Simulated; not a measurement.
# Si4Sc2, r2SCAN: a self-consistent calculation at fixed positions

Program: an electronic-structure code (development build), plane waves with its own PAW datasets. The cell is a known structure type with other elements put in, then strained and with its atoms displaced. It was generated, and needn't be a real material.

## Input

Lengths are in Å, energies in eV and positions fractional. Keys for the starting density, mixing and convergence are left out.

```yaml
crystal:
  lattice:
    - [-0.07684, 3.805737, -0.05243]
    - [3.9202, -0.07684, 0.058741]
    - [1.820101, 1.955113, -6.586672]
  atoms:
    - { symbol: Si, position: [0.449307, 0.38364, 0.192251] }
    - { symbol: Si, position: [0.1945, 0.690965, 0.641484] }
    - { symbol: Si, position: [0.31894, 0.827974, 0.32342] }
    - { symbol: Si, position: [0.596408, 0.611733, 0.861793] }
    - { symbol: Sc, position: [0.997441, 0.994124, 0.99016] }
    - { symbol: Sc, position: [0.713986, 0.229451, 0.494593] }
kpoints:
  mp_grid: { grid: [5, 5, 3], shift: [0.0, 0.0, 0.5] }
magnetization:
  spin_polarized: false
scf:
  occupations: { method: fermi_dirac }
  lower_state_search: "off"
hamiltonian:
  pseudopotentials: { kind: paw }
  xc: r2scan
basis:
  ecutwfc: 500
```

## Result

- Free energy: -6838.5547 eV per cell, -1139.7591 eV per atom (its zero depends on the PAW datasets)
- Energy extrapolated to zero smearing: -6838.5035 eV per cell
- Valence electrons: 38
- k-points at the start of the run: 38
- Spin: not polarised

Electrons near each atom are the smooth valence density's integral over a sphere (radii in Å: Si 1.40, Sc 1.40). The spheres may overlap, only waves up to 11 Å⁻¹ are summed, and the values aren't ionic charges.

| Atom | Electrons |
|---|---|
| Si 1 | 4.10 |
| Si 2 | 3.85 |
| Si 3 | 4.14 |
| Si 4 | 3.77 |
| Sc 5 | 9.60 |
| Sc 6 | 9.65 |

Long-wave Fourier components of the smooth valence density, as its integral over the cell times exp(-iG·r), in electrons:

| h k l | d, Å | Re | Im |
|---|---|---|---|
| 0 0 1 | 6.586 | -0.25 | -0.65 |
| 0 1 0 | 3.785 | 5.96 | -3.90 |
| 0 1 1 | 3.724 | 2.96 | 5.64 |
| 1 0 1 | 3.679 | 6.29 | -2.71 |
| 1 0 0 | 3.628 | 2.43 | 4.51 |
| 0 0 2 | 3.293 | 11.2 | 1.55 |
| 0 1 -1 | 2.967 | 5.99 | 5.81 |
| 1 0 2 | 2.913 | 4.29 | 6.76 |
| 0 1 2 | 2.881 | 6.78 | -4.77 |
| 1 0 -1 | 2.837 | 7.07 | -5.79 |
| 1 -1 0 | 2.783 | -0.08 | -1.04 |
| 1 1 1 | 2.676 | 0.30 | -1.97 |
| 1 -1 1 | 2.602 | 12.1 | 0.94 |
| 1 -1 -1 | 2.527 | 12.2 | -0.14 |

This state isn't known to be the ground state.
